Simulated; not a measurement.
# CsCl5Bi, PBE: a self-consistent calculation at fixed positions

Program: an electronic-structure code (development build), plane waves with its own PAW datasets. The cell is a crystal's, with a point defect. It was generated, and needn't be a real material.

## Input

Lengths are in Å, energies in eV and positions fractional. Keys for the starting density, mixing and convergence are left out.

```yaml
crystal:
  lattice:
    - [4.732154, 2.844527, 3.401903]
    - [-4.756194, 2.790709, 3.481134]
    - [-0.058628, -5.516546, 3.342994]
  atoms:
    - { symbol: Cs, position: [0.504075, 0.503476, 0.476231] }
    - { symbol: Cl, position: [0.748008, 0.800678, 0.11138] }
    - { symbol: Cl, position: [0.081336, 0.758283, 0.783591] }
    - { symbol: Cl, position: [0.808934, 0.110022, 0.725177] }
    - { symbol: Cl, position: [0.908821, 0.287022, 0.203918] }
    - { symbol: Cl, position: [0.189544, 0.908681, 0.277874] }
    - { symbol: Bi, position: [0.018466, 0.002859, 0.954792] }
kpoints:
  mp_grid: { grid: [3, 3, 3], shift: [0.0, 0.5, 0.0] }
magnetization:
  spin_polarized: false
scf:
  occupations: { method: fermi_dirac }
  lower_state_search: "off"
hamiltonian:
  pseudopotentials: { kind: paw }
  xc: pbe
basis:
  ecutwfc: 420
```

## Result

- Free energy: -23465.5421 eV per cell, -3352.2203 eV per atom (its zero depends on the PAW datasets)
- Energy extrapolated to zero smearing: -23465.4767 eV per cell
- Valence electrons: 59
- k-points at the start of the run: 14
- Spin: not polarised

Electrons near each atom are the smooth valence density's integral over a sphere (radii in Å: Cs 1.40, Cl 1.28, Bi 1.40). The spheres may overlap, only waves up to 11 Å⁻¹ are summed, and the values aren't ionic charges.

| Atom | Electrons |
|---|---|
| Cs 1 | 6.66 |
| Cl 2 | 6.25 |
| Cl 3 | 6.74 |
| Cl 4 | 6.50 |
| Cl 5 | 6.21 |
| Cl 6 | 6.27 |
| Bi 7 | 13.74 |

Long-wave Fourier components of the smooth valence density, as its integral over the cell times exp(-iG·r), in electrons:

| h k l | d, Å | Re | Im |
|---|---|---|---|
| 0 1 0 | 6.481 | 16.5 | 5.31 |
| 1 0 0 | 6.428 | 20.6 | 5.29 |
| 0 0 1 | 6.385 | 11.1 | -1.67 |
| 1 0 -1 | 4.818 | 18.3 | -0.79 |
| 0 1 -1 | 4.769 | 16.2 | -0.57 |
| 1 -1 0 | 4.744 | 12.5 | -0.53 |
| 1 1 0 | 4.403 | 23.8 | -1.28 |
| 0 1 1 | 4.356 | 14.0 | 6.79 |
| 1 0 1 | 4.288 | 15.6 | 6.81 |
| 1 1 -1 | 3.890 | 12.8 | -6.56 |
| 1 -1 -1 | 3.843 | 7.53 | 0.46 |
| 1 -1 1 | 3.773 | 6.56 | 0.39 |
| 1 1 1 | 3.408 | -9.01 | 5.23 |
| 0 2 0 | 3.240 | 3.74 | 3.80 |

This state isn't known to be the ground state.
